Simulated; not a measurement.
# Y4O2Zn10, r2SCAN: a self-consistent calculation at fixed positions

Program: an electronic-structure code (development build), plane waves with its own PAW datasets. The cell is a known structure type with other elements put in, then strained and with its atoms displaced. It was generated, and needn't be a real material.

## Input

Lengths are in Å, energies in eV and positions fractional. Keys for the starting density, mixing and convergence are left out.

```yaml
crystal:
  lattice:
    - [4.229072, -0.029788, -0.031632]
    - [2.169591, -7.900068, 0.139684]
    - [0.063695, 0.169417, -8.886816]
  atoms:
    - { symbol: "Y", position: [0.854049, 0.408342, 0.732405] }
    - { symbol: "Y", position: [0.245033, 0.589753, 0.255473] }
    - { symbol: "Y", position: [0.086401, 0.999654, 0.990158] }
    - { symbol: "Y", position: [0.998889, 0.022144, 0.491702] }
    - { symbol: O, position: [0.423471, 0.085675, 0.756961] }
    - { symbol: O, position: [0.515826, 0.896582, 0.238076] }
    - { symbol: Zn, position: [0.217635, 0.591788, 0.898726] }
    - { symbol: Zn, position: [0.80934, 0.357763, 0.378729] }
    - { symbol: Zn, position: [0.763061, 0.383292, 0.115673] }
    - { symbol: Zn, position: [0.174011, 0.608555, 0.621404] }
    - { symbol: Zn, position: [0.38981, 0.330121, 0.997634] }
    - { symbol: Zn, position: [0.663389, 0.689573, 0.480666] }
    - { symbol: Zn, position: [0.641402, 0.660443, 0.993209] }
    - { symbol: Zn, position: [0.330666, 0.305606, 0.508973] }
    - { symbol: Zn, position: [0.595094, 0.792762, 0.762914] }
    - { symbol: Zn, position: [0.474844, 0.208027, 0.272769] }
kpoints:
  mp_grid: { grid: [5, 3, 2], shift: [0.5, 0.5, 0.0] }
magnetization:
  spin_polarized: false
scf:
  occupations: { method: fermi_dirac }
  lower_state_search: "off"
hamiltonian:
  pseudopotentials: { kind: paw }
  xc: r2scan
basis:
  ecutwfc: 500
```

## Result

- Free energy: -49831.7642 eV per cell, -3114.4853 eV per atom (its zero depends on the PAW datasets)
- Energy extrapolated to zero smearing: -49831.6333 eV per cell
- Valence electrons: 176
- k-points at the start of the run: 16
- Spin: not polarised

Electrons near each atom are the smooth valence density's integral over a sphere (radii in Å: Y 1.40, O 0.95, Zn 1.40). The spheres may overlap, only waves up to 11 Å⁻¹ are summed, and the values aren't ionic charges.

| Atom | Electrons |
|---|---|
| Y 1 | 8.95 |
| Y 2 | 8.87 |
| Y 3 | 8.60 |
| Y 4 | 8.65 |
| O 5 | 5.41 |
| O 6 | 5.39 |
| Zn 7 | 11.78 |
| Zn 8 | 11.72 |
| Zn 9 | 11.89 |
| Zn 10 | 11.56 |
| Zn 11 | 11.70 |
| Zn 12 | 11.34 |
| Zn 13 | 11.65 |
| Zn 14 | 11.67 |
| Zn 15 | 11.31 |
| Zn 16 | 11.51 |

Long-wave Fourier components of the smooth valence density, as its integral over the cell times exp(-iG·r), in electrons:

| h k l | d, Å | Re | Im |
|---|---|---|---|
| 0 0 1 | 8.881 | -0.20 | -0.76 |
| 0 1 0 | 7.880 | -35.0 | -4.45 |
| 0 1 -1 | 6.012 | 18.3 | 5.10 |
| 0 1 1 | 5.784 | -26.4 | 3.75 |
| 0 0 2 | 4.441 | 14.8 | 6.77 |
| 1 1 0 | 4.099 | -6.26 | -2.99 |
| 1 0 0 | 4.069 | -22.9 | -1.21 |
| 0 2 0 | 3.940 | -12.9 | -1.50 |
| 0 1 -2 | 3.935 | -8.37 | -4.65 |
| 0 1 2 | 3.806 | -9.88 | 1.46 |
| 1 0 1 | 3.734 | 1.02 | 4.64 |
| 1 1 1 | 3.728 | 8.25 | -13.9 |
| 1 1 -1 | 3.715 | 7.39 | 8.97 |
| 1 0 -1 | 3.666 | -18.2 | -9.15 |

This state isn't known to be the ground state.
